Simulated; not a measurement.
# Tl3Y, r2SCAN: a self-consistent calculation at fixed positions

Program: an electronic-structure code (development build), plane waves with its own PAW datasets. The cell is strained, with displaced atoms. It was generated, and needn't be a real material.

## Input

Lengths are in Å, energies in eV and positions fractional. Keys for the starting density, mixing and convergence are left out.

```yaml
crystal:
  lattice:
    - [4.616807, 0.030315, 0.014683]
    - [0.030315, 4.572002, 0.012887]
    - [0.014683, 0.012887, 4.653534]
  atoms:
    - { symbol: Tl, position: [0.039762, 0.514005, 0.472964] }
    - { symbol: Tl, position: [0.539838, 0.989487, 0.495117] }
    - { symbol: Tl, position: [0.459951, 0.421693, 0.946795] }
    - { symbol: "Y", position: [0.019167, 0.992768, 0.054679] }
kpoints:
  mp_grid: { grid: [4, 4, 4], shift: [0.5, 0.0, 0.0] }
magnetization:
  spin_polarized: false
scf:
  occupations: { method: fermi_dirac }
  lower_state_search: "off"
hamiltonian:
  pseudopotentials: { kind: paw }
  xc: r2scan
basis:
  ecutwfc: 500
```

## Result

- Free energy: -38235.8948 eV per cell, -9558.9737 eV per atom (its zero depends on the PAW datasets)
- Energy extrapolated to zero smearing: -38235.8670 eV per cell
- Valence electrons: 50
- k-points at the start of the run: 32
- Spin: not polarised

Electrons near each atom are the smooth valence density's integral over a sphere (radii in Å: Tl 1.40, Y 1.40). The spheres may overlap, only waves up to 11 Å⁻¹ are summed, and the values aren't ionic charges.

| Atom | Electrons |
|---|---|
| Tl 1 | 11.45 |
| Tl 2 | 11.44 |
| Tl 3 | 11.46 |
| Y 4 | 8.92 |

Long-wave Fourier components of the smooth valence density, as the integral over the cell of the density times exp(-iG·r), in electrons:

| h k l | d, Å | Re | Im |
|---|---|---|---|
| 0 0 1 | 4.653 | -2.94 | -1.38 |
| 1 0 0 | 4.616 | -1.82 | -3.32 |
| 0 1 0 | 4.572 | -0.93 | -2.74 |
| 1 0 1 | 3.288 | -1.41 | -7.85 |
| 0 1 1 | 3.270 | 0.27 | -7.39 |
| 1 1 0 | 3.270 | -3.37 | 8.56 |
| 1 0 -1 | 3.267 | -1.68 | 2.87 |
| 0 1 -1 | 3.252 | -2.50 | -1.23 |
| 1 -1 0 | 3.227 | -1.72 | 0.83 |
| 1 1 1 | 2.686 | 19.0 | 1.55 |
| 1 1 -1 | 2.665 | 20.9 | -0.64 |
| 1 -1 1 | 2.652 | 21.5 | -3.24 |
| 1 -1 -1 | 2.651 | 20.6 | -6.42 |
| 0 0 2 | 2.327 | 16.3 | 2.69 |

This state isn't known to be the ground state.
